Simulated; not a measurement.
# Co2O4, r2SCAN +U: a self-consistent calculation at fixed positions

Program: an electronic-structure code (development build), plane waves with its own PAW datasets. The cell is a known structure type with other elements put in, at an estimated volume. It was generated, and needn't be a real material.

## Input

Lengths are in Å, energies in eV and positions fractional. Keys for the starting density, mixing and convergence are left out.

```yaml
crystal:
  lattice:
    - [4.51664565, 0.0, 0.0]
    - [0.0, 4.51664565, 0.0]
    - [0.0, 0.0, 2.96902459]
  atoms:
    - { symbol: Co, position: [0.0, 0.0, 0.0], spin: 5.0 }
    - { symbol: Co, position: [0.5, 0.5, 0.5], spin: 5.0 }
    - { symbol: O, position: [0.304, 0.304, 0.0] }
    - { symbol: O, position: [0.696, 0.696, 0.0] }
    - { symbol: O, position: [0.804, 0.196, 0.5] }
    - { symbol: O, position: [0.196, 0.804, 0.5] }
kpoints:
  mp_grid: { grid: [4, 4, 6], shift: [0.0, 0.0, 0.0] }
magnetization:
  spin_polarized: true
scf:
  occupations: { method: fermi_dirac }
hamiltonian:
  pseudopotentials: { kind: paw }
  xc: r2scan
  hubbard:
    projectors: all-electron-ortho-atomic
    sites: [{ species: Co, l: d, u_eff: 3.5 }]
basis:
  ecutwfc: 500
```

## Result

- Free energy: -12528.5594 eV per cell, -2088.0932 eV per atom (its zero depends on the PAW datasets)
- Energy extrapolated to zero smearing: -12528.4967 eV per cell
- Valence electrons: 58
- k-points at the start of the run: 24
- Spin: collinear
- Total spin moment of the cell: about 2.0 μB

Electrons near each atom are the smooth valence density's integral over a sphere (radii in Å: Co 1.39, O 0.95). The spheres may overlap, only waves up to 11 Å⁻¹ are summed, and the values aren't ionic charges. The spin moments are the program's own, from other spheres that don't overlap.

| Atom | Electrons | Spin moment, μB |
|---|---|---|
| Co 1 | 17.26 | 1.85 |
| Co 2 | 17.26 | 1.85 |
| O 3 | 5.59 | -0.47 |
| O 4 | 5.59 | -0.47 |
| O 5 | 5.59 | -0.47 |
| O 6 | 5.59 | -0.47 |

Long-wave Fourier components of the smooth valence density, as the integral over the cell of the density times exp(-iG·r), in electrons:

| h k l | d, Å | Re | Im |
|---|---|---|---|
| 1 1 0 | 3.194 | 27.3 | 0.00 |
| 1 -1 0 | 3.194 | 27.3 | 0.00 |
| 0 1 1 | 2.481 | 17.1 | 0.00 |
| 0 1 -1 | 2.481 | 17.1 | 0.00 |
| 1 0 1 | 2.481 | 17.1 | 0.00 |
| 1 0 -1 | 2.481 | 17.1 | 0.00 |
| 0 2 0 | 2.258 | 10.2 | 0.00 |
| 2 0 0 | 2.258 | 10.2 | 0.00 |
| 1 1 1 | 2.175 | -11.8 | 0.00 |
| 1 1 -1 | 2.175 | -11.8 | 0.00 |
| 1 -1 1 | 2.175 | 11.8 | 0.00 |
| 1 -1 -1 | 2.175 | 11.8 | 0.00 |
| 1 2 0 | 2.020 | 7.19 | 0.00 |
| 1 -2 0 | 2.020 | -7.19 | 0.00 |

This state isn't known to be the ground state.
